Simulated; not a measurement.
# Si2Pt2Th, PBE0 with spin-orbit coupling: a self-consistent calculation at fixed positions

Program: an electronic-structure code (development build), plane waves with its own PAW datasets. The cell is strained, with displaced atoms. It was generated, and needn't be a real material.

## Input

Lengths are in Å, energies in eV and positions fractional. Keys for the starting density, mixing and convergence are left out.

```yaml
crystal:
  lattice:
    - [-0.036461, 4.259945, 0.013621]
    - [4.294887, -0.036461, 0.014436]
    - [2.112616, 2.096082, -4.953942]
  atoms:
    - { symbol: Si, position: [0.417364, 0.37055, 0.240062] }
    - { symbol: Si, position: [0.619037, 0.641624, 0.754453] }
    - { symbol: Pt, position: [0.769508, 0.248056, 0.482667] }
    - { symbol: Pt, position: [0.24409, 0.741359, 0.497288] }
    - { symbol: Th, position: [0.011255, 0.988971, 0.991249] }
kpoints:
  mp_grid: { grid: [3, 3, 2], shift: [0, 0, 0] }
magnetization:
  noncollinear: true
  spin_orbit: true
scf:
  occupations: { method: fermi_dirac }
hamiltonian:
  pseudopotentials: { kind: paw_fr }
  xc: pbe0
basis:
  ecutwfc: 420
```

## Result

The hybrid ran on the mesh above. Its free energy and density were then corrected to a 5×5×4 mesh, by adding the change that a PBE run showed between the two meshes.

- Free energy: -39611.1735 eV per cell, -7922.2347 eV per atom (its zero depends on the PAW datasets)
- Valence electrons: 56
- k-points at the start of the run: 10
- Spin: spinor wavefunctions, with every site's spin moment under 0.01 μB

Electrons near each atom are the smooth valence density's integral over a sphere (radii in Å: Si 1.40, Pt 1.40, Th 1.40). The spheres may overlap, only waves up to 11 Å⁻¹ are summed, and the values aren't ionic charges.

| Atom | Electrons |
|---|---|
| Si 1 | 3.79 |
| Si 2 | 3.71 |
| Pt 3 | 17.26 |
| Pt 4 | 17.23 |
| Th 5 | 8.42 |

Long-wave Fourier components of the smooth valence density, as its integral over the cell times exp(-iG·r), in electrons:

| h k l | d, Å | Re | Im |
|---|---|---|---|
| 0 0 1 | 4.968 | -21.7 | -1.45 |
| 0 1 0 | 3.952 | 2.80 | 0.51 |
| 0 1 1 | 3.932 | 2.17 | 0.74 |
| 1 0 0 | 3.924 | 4.92 | -0.14 |
| 1 0 1 | 3.906 | 2.57 | 0.12 |
| 1 -1 0 | 3.050 | -16.1 | 0.97 |
| 1 1 1 | 2.999 | -15.9 | -1.29 |
| 0 1 -1 | 2.631 | 4.92 | -0.05 |
| 1 0 -1 | 2.623 | 0.99 | -0.18 |
| 0 1 2 | 2.614 | 4.66 | 0.69 |
| 1 0 2 | 2.606 | 3.29 | 0.01 |
| 1 -1 1 | 2.600 | 21.1 | -0.45 |
| 1 -1 -1 | 2.599 | 21.3 | -3.11 |
| 1 1 0 | 2.578 | 21.1 | -0.18 |

This state isn't known to be the ground state.
